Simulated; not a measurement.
# La2Pd2K2F6, a composed functional +U: a self-consistent calculation at fixed positions

Program: an electronic-structure code (development build), plane waves with its own PAW datasets. The cell is a known structure type with other elements put in, at an estimated volume. It was generated, and needn't be a real material.

## Input

Lengths are in Å, energies in eV and positions fractional. Keys for the starting density, mixing and convergence are left out.

```yaml
crystal:
  lattice:
    - [0.0, 4.12878, 0.0]
    - [6.955501, -2.06439, 0.0]
    - [2.079842, 0.0, -7.42714]
  atoms:
    - { symbol: La, position: [0.65026, 0.30052, 0.91728] }
    - { symbol: La, position: [0.34974, 0.69948, 0.08272] }
    - { symbol: Pd, position: [0.00608, 0.01216, 0.22541] }
    - { symbol: Pd, position: [0.99392, 0.98784, 0.77459] }
    - { symbol: K, position: [0.35744, 0.71488, 0.5652] }
    - { symbol: K, position: [0.64256, 0.28512, 0.4348] }
    - { symbol: F, position: [0.8345, 0.669, 0.8642] }
    - { symbol: F, position: [0.1655, 0.331, 0.1358] }
    - { symbol: F, position: [0.4941, 0.9882, 0.797] }
    - { symbol: F, position: [0.5059, 0.0118, 0.203] }
    - { symbol: F, position: [0.151, 0.302, 0.7138] }
    - { symbol: F, position: [0.849, 0.698, 0.2862] }
kpoints:
  mp_grid: { grid: [5, 3, 3], shift: [0.0, 0.0, 0.0] }
magnetization:
  spin_polarized: false
scf:
  occupations: { method: fermi_dirac, width: 0.0175 }
  lower_state_search: "off"
hamiltonian:
  pseudopotentials: { kind: paw }
  xc:
    exchange: { pbe: { weight: 1.0, kappa: 0.72, mu: 0.2666 } }
    correlation: { pbe: { weight: 1.0, beta: 0.043 } }
  hubbard:
    projectors: all-electron-ortho-atomic
    sites: [{ species: La, l: d, u_eff: 2.22 }]
basis:
  ecutwfc: 420
```

## Result

- Free energy: -34631.8912 eV per cell, -2885.9909 eV per atom (its zero depends on the PAW datasets)
- Energy extrapolated to zero smearing: -34631.8857 eV per cell
- Valence electrons: 118
- k-points at the start of the run: 23
- Spin: not polarised

Electrons near each atom are the smooth valence density's integral over a sphere (radii in Å: La 1.40, Pd 1.40, K 1.40, F 0.96). The spheres may overlap, only waves up to 11 Å⁻¹ are summed, and the values aren't ionic charges.

| Atom | Electrons |
|---|---|
| La 1 | 8.17 |
| La 2 | 8.17 |
| Pd 3 | 17.54 |
| Pd 4 | 17.54 |
| K 5 | 7.86 |
| K 6 | 7.86 |
| F 7 | 6.73 |
| F 8 | 6.73 |
| F 9 | 6.77 |
| F 10 | 6.77 |
| F 11 | 6.72 |
| F 12 | 6.72 |

Eigenvalues of the Hubbard occupation matrices (for one spin):

- La 1 5d: 0.11 0.12 0.13 0.15 0.18
- La 2 5d: 0.11 0.12 0.13 0.15 0.18

Long-wave Fourier components of the smooth valence density, as its integral over the cell times exp(-iG·r), in electrons:

| h k l | d, Å | Re | Im |
|---|---|---|---|
| 0 0 1 | 7.427 | 15.9 | 0.00 |
| 0 1 0 | 6.698 | 26.7 | 0.00 |
| 0 1 1 | 5.815 | 5.98 | 0.00 |
| 0 1 -1 | 4.417 | 2.83 | 0.00 |
| 1 0 0 | 3.946 | 14.7 | 0.00 |
| 1 -1 0 | 3.946 | 14.7 | 0.00 |
| 0 0 2 | 3.714 | -34.1 | 0.00 |
| 0 1 2 | 3.698 | -33.6 | 0.00 |
| 1 0 1 | 3.605 | 4.93 | 0.00 |
| 1 -1 -1 | 3.605 | 4.93 | 0.00 |
| 0 2 1 | 3.418 | 1.82 | 0.00 |
| 1 0 -1 | 3.375 | 3.60 | 0.00 |
| 1 -1 1 | 3.375 | 3.60 | 0.00 |
| 0 2 0 | 3.349 | 3.86 | 0.00 |

This state isn't known to be the ground state.
